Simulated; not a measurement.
# TlW, r2SCAN: a self-consistent calculation at fixed positions

Program: an electronic-structure code (development build), plane waves with its own PAW datasets. The cell is a known structure type with other elements put in, at an estimated volume. It was generated, and needn't be a real material.

## Input

Lengths are in Å, energies in eV and positions fractional. Keys for the starting density, mixing and convergence are left out.

```yaml
crystal:
  lattice:
    - [-2.7108758, 2.87572643, 0.0]
    - [2.7108758, 0.0, 3.18187746]
    - [2.7108758, 2.87572643, 0.0]
  atoms:
    - { symbol: Tl, position: [0.0, 0.0, 0.0] }
    - { symbol: W, position: [0.5, 0.0, 0.5] }
kpoints:
  mp_grid: { grid: [5, 6, 5], shift: [0.0, 0.0, 0.0] }
magnetization:
  spin_polarized: false
scf:
  occupations: { method: methfessel_paxton, width: 0.2946 }
  lower_state_search: "off"
hamiltonian:
  pseudopotentials: { kind: paw }
  xc: r2scan
basis:
  ecutwfc: 500
```

## Result

- Free energy: -21851.1152 eV per cell, -10925.5576 eV per atom (its zero depends on the PAW datasets)
- Energy extrapolated to zero smearing: -21851.1126 eV per cell
- Valence electrons: 27
- k-points at the start of the run: 48
- Spin: not polarised

Electrons near each atom are the smooth valence density's integral over a sphere (radii in Å: Tl 1.40, W 1.40). The spheres may overlap, only waves up to 11 Å⁻¹ are summed, and the values aren't ionic charges.

| Atom | Electrons |
|---|---|
| Tl 1 | 11.56 |
| W 2 | 12.04 |

Long-wave Fourier components of the smooth valence density, as its integral over the cell times exp(-iG·r), in electrons:

| h k l | d, Å | Re | Im |
|---|---|---|---|
| 0 0 1 | 3.353 | -0.40 | 0.00 |
| 0 1 1 | 3.353 | -0.40 | 0.00 |
| 1 0 0 | 3.353 | -0.40 | 0.00 |
| 1 -1 0 | 3.353 | -0.40 | 0.00 |
| 0 1 0 | 3.182 | 15.1 | 0.00 |
| 1 0 1 | 2.876 | 13.4 | 0.00 |
| 1 -1 -1 | 2.711 | 12.4 | 0.00 |
| 1 1 1 | 2.134 | 8.80 | 0.00 |
| 1 -1 1 | 2.134 | 8.80 | 0.00 |
| 1 0 -1 | 2.063 | 8.22 | 0.00 |
| 1 -2 -1 | 2.063 | 8.22 | 0.00 |
| 0 1 2 | 1.973 | 7.46 | 0.00 |
| 2 -1 0 | 1.973 | 7.46 | 0.00 |
| 0 1 -1 | 1.868 | -0.22 | 0.00 |

This state isn't known to be the ground state.
